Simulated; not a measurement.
# CaF6Pd, revPBE: a self-consistent calculation at fixed positions

Program: an electronic-structure code (development build), plane waves with its own PAW datasets. The cell is strained, with displaced atoms. It was generated, and needn't be a real material.

## Input

Lengths are in Å, energies in eV and positions fractional. Keys for the starting density, mixing and convergence are left out.

```yaml
crystal:
  lattice:
    - [2.623335, 4.4918, -0.038528]
    - [-2.647103, 4.505523, -0.069766]
    - [-2.609908, 1.447823, 4.925975]
  atoms:
    - { symbol: Ca, position: [0.52539, 0.022922, 0.480577] }
    - { symbol: F, position: [0.227348, 0.904621, 0.762614] }
    - { symbol: F, position: [0.933332, 0.455452, 0.771853] }
    - { symbol: F, position: [0.65455, 0.07106, 0.796725] }
    - { symbol: F, position: [0.732128, 0.153674, 0.235069] }
    - { symbol: F, position: [0.078588, 0.533269, 0.208887] }
    - { symbol: F, position: [0.367256, 0.848871, 0.24379] }
    - { symbol: Pd, position: [0.984712, 0.991734, 0.996328] }
kpoints:
  mp_grid: { grid: [4, 5, 4], shift: [0.5, 0.5, 0.0] }
magnetization:
  spin_polarized: false
scf:
  occupations: { method: cold, width: 0.0124 }
  lower_state_search: "off"
hamiltonian:
  pseudopotentials: { kind: paw }
  xc: revpbe
basis:
  ecutwfc: 420
```

## Result

- Free energy: -13657.9513 eV per cell, -1707.2439 eV per atom (its zero depends on the PAW datasets)
- Energy extrapolated to zero smearing: -13657.9513 eV per cell
- Valence electrons: 70
- k-points at the start of the run: 40
- Spin: not polarised

Electrons near each atom are the smooth valence density's integral over a sphere (radii in Å: Ca 1.40, F 0.96, Pd 1.40). The spheres may overlap, only waves up to 11 Å⁻¹ are summed, and the values aren't ionic charges.

| Atom | Electrons |
|---|---|
| Ca 1 | 8.94 |
| F 2 | 6.68 |
| F 3 | 6.64 |
| F 4 | 6.79 |
| F 5 | 6.74 |
| F 6 | 6.68 |
| F 7 | 6.67 |
| Pd 8 | 17.82 |

Long-wave Fourier components of the smooth valence density, as its integral over the cell times exp(-iG·r), in electrons:

| h k l | d, Å | Re | Im |
|---|---|---|---|
| 0 0 1 | 4.958 | 13.0 | -0.73 |
| 1 0 0 | 4.338 | 10.5 | 2.60 |
| 1 1 0 | 4.334 | 6.70 | 3.72 |
| 0 1 1 | 4.330 | 8.89 | 3.80 |
| 0 1 0 | 3.925 | 25.7 | 0.05 |
| 1 0 -1 | 3.877 | 23.1 | -2.64 |
| 1 1 1 | 3.809 | 22.5 | 0.21 |
| 1 1 -1 | 2.900 | 10.9 | 3.32 |
| 1 0 1 | 2.873 | 14.9 | 4.30 |
| 0 1 2 | 2.850 | 12.5 | 4.75 |
| 1 -1 -1 | 2.635 | 4.14 | -2.43 |
| 1 2 1 | 2.612 | 2.57 | -2.16 |
| 2 1 0 | 2.600 | -4.61 | -1.08 |
| 0 1 -1 | 2.517 | 3.52 | -1.54 |

This state isn't known to be the ground state.
